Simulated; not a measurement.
# Hg4Rb2, r2SCAN: a self-consistent calculation at fixed positions

Program: an electronic-structure code (development build), plane waves with its own PAW datasets. The cell is a known structure type with other elements put in, at an estimated volume. It was generated, and needn't be a real material.

## Input

Lengths are in Å, energies in eV and positions fractional. Keys for the starting density, mixing and convergence are left out.

```yaml
crystal:
  lattice:
    - [0.0, 4.027329, 0.0]
    - [5.668216, -2.013665, 0.0]
    - [-1.051466, 2.013665, -7.986782]
  atoms:
    - { symbol: Hg, position: [0.4052, 0.6976, 0.8872] }
    - { symbol: Hg, position: [0.5948, 0.3024, 0.1128] }
    - { symbol: Hg, position: [0.8526, 0.2398, 0.5346] }
    - { symbol: Hg, position: [0.1474, 0.7602, 0.4654] }
    - { symbol: Rb, position: [0.1522, 0.114, 0.8096] }
    - { symbol: Rb, position: [0.8478, 0.886, 0.1904] }
kpoints:
  mp_grid: { grid: [5, 3, 3], shift: [0.0, 0.0, 0.5] }
magnetization:
  spin_polarized: false
scf:
  occupations: { method: fermi_dirac, width: 0.0198 }
  lower_state_search: "off"
hamiltonian:
  pseudopotentials: { kind: paw }
  xc: r2scan
basis:
  ecutwfc: 500
```

## Result

- Free energy: -61866.7209 eV per cell, -10311.1201 eV per atom (its zero depends on the PAW datasets)
- Energy extrapolated to zero smearing: -61866.7199 eV per cell
- Valence electrons: 98
- k-points at the start of the run: 23
- Spin: not polarised

Electrons near each atom are the smooth valence density's integral over a sphere (radii in Å: Hg 1.40, Rb 1.40). The spheres may overlap, only waves up to 11 Å⁻¹ are summed, and the values aren't ionic charges.

| Atom | Electrons |
|---|---|
| Hg 1 | 18.59 |
| Hg 2 | 18.59 |
| Hg 3 | 18.58 |
| Hg 4 | 18.58 |
| Rb 5 | 7.57 |
| Rb 6 | 7.57 |

Long-wave Fourier components of the smooth valence density, as the integral over the cell of the density times exp(-iG·r), in electrons:

| h k l | d, Å | Re | Im |
|---|---|---|---|
| 0 0 1 | 7.987 | -2.37 | 0.00 |
| 0 1 0 | 5.620 | 1.40 | 0.00 |
| 0 1 -1 | 4.907 | -1.23 | 0.00 |
| 0 1 1 | 4.337 | -11.9 | 0.00 |
| 0 0 2 | 3.993 | 24.1 | 0.00 |
| 1 0 0 | 3.726 | -0.59 | 0.00 |
| 1 -1 1 | 3.726 | -0.58 | 0.00 |
| 1 0 1 | 3.653 | -19.5 | 0.00 |
| 1 -1 0 | 3.653 | -19.6 | 0.00 |
| 0 1 -2 | 3.477 | 28.5 | 0.00 |
| 1 0 -1 | 3.155 | -41.5 | 0.00 |
| 1 -1 2 | 3.155 | -41.4 | 0.00 |
| 0 1 2 | 3.071 | -35.4 | 0.00 |
| 1 -1 -1 | 3.026 | 34.1 | 0.00 |

This state isn't known to be the ground state.
